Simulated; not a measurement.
# B2I8La2, a composed functional: a self-consistent calculation at fixed positions

Program: an electronic-structure code (development build), plane waves with its own PAW datasets. The cell is a known structure type with other elements put in, then strained and with its atoms displaced. It was generated, and needn't be a real material.

## Input

Lengths are in Å, energies in eV and positions fractional. Keys for the starting density, mixing and convergence are left out.

```yaml
crystal:
  lattice:
    - [-1.6825, -0.071953, 8.11669]
    - [7.087236, 0.010521, -0.02615]
    - [2.712887, 7.096723, 3.984637]
  atoms:
    - { symbol: B, position: [0.136151, 0.904768, 0.694376] }
    - { symbol: B, position: [0.907579, 0.094229, 0.262763] }
    - { symbol: I, position: [0.863354, 0.690148, 0.619947] }
    - { symbol: I, position: [0.553965, 0.117535, 0.626948] }
    - { symbol: I, position: [0.239522, 0.316694, 0.320641] }
    - { symbol: I, position: [0.41125, 0.806143, 0.382556] }
    - { symbol: I, position: [0.756837, 0.488107, 0.102875] }
    - { symbol: I, position: [0.130054, 0.917497, 0.089909] }
    - { symbol: I, position: [0.278392, 0.494967, 0.86723] }
    - { symbol: I, position: [0.866365, 0.137442, 0.835532] }
    - { symbol: La, position: [0.518057, 0.771597, 0.019318] }
    - { symbol: La, position: [0.490004, 0.255331, 0.007841] }
kpoints:
  mp_grid: { grid: [3, 3, 3], shift: [0.0, 0.5, 0.0] }
magnetization:
  spin_polarized: false
scf:
  occupations: { method: fermi_dirac, width: 0.0263 }
  lower_state_search: "off"
hamiltonian:
  pseudopotentials: { kind: paw }
  xc: { exchange: { b88: 0.15, rpw86: 0.85 }, correlation: lda }
basis:
  ecutwfc: 420
```

## Result

- Free energy: -74034.2779 eV per cell, -6169.5232 eV per atom (its zero depends on the PAW datasets)
- Energy extrapolated to zero smearing: -74034.2779 eV per cell
- Valence electrons: 164
- k-points at the start of the run: 14
- Spin: not polarised

Electrons near each atom are the smooth valence density's integral over a sphere (radii in Å: B 1.15, I 1.40, La 1.40). The spheres may overlap, only waves up to 11 Å⁻¹ are summed, and the values aren't ionic charges.

| Atom | Electrons |
|---|---|
| B 1 | 1.94 |
| B 2 | 1.95 |
| I 3 | 15.09 |
| I 4 | 15.12 |
| I 5 | 15.22 |
| I 6 | 15.17 |
| I 7 | 15.21 |
| I 8 | 15.17 |
| I 9 | 15.19 |
| I 10 | 15.21 |
| La 11 | 8.28 |
| La 12 | 8.31 |

Long-wave Fourier components of the smooth valence density, as its integral over the cell times exp(-iG·r), in electrons:

| h k l | d, Å | Re | Im |
|---|---|---|---|
| 0 0 1 | 7.127 | 19.8 | 2.79 |
| 1 0 0 | 7.101 | -11.6 | -6.20 |
| 1 0 1 | 6.997 | -16.2 | 5.95 |
| 0 1 0 | 6.237 | 2.23 | -1.43 |
| 0 1 1 | 6.234 | -4.66 | -3.57 |
| 1 -1 0 | 5.907 | -0.79 | -2.96 |
| 1 1 1 | 4.803 | -2.27 | -6.53 |
| 1 -1 -1 | 4.575 | 18.5 | 6.86 |
| 1 -1 1 | 4.522 | 0.64 | -10.7 |
| 1 0 -1 | 4.130 | 27.3 | -5.07 |
| 1 0 2 | 4.069 | 22.3 | -3.33 |
| 2 0 1 | 4.055 | -25.5 | -2.27 |
| 1 1 0 | 4.003 | 1.45 | 2.93 |
| 1 1 2 | 3.964 | -2.91 | 3.13 |

This state isn't known to be the ground state.
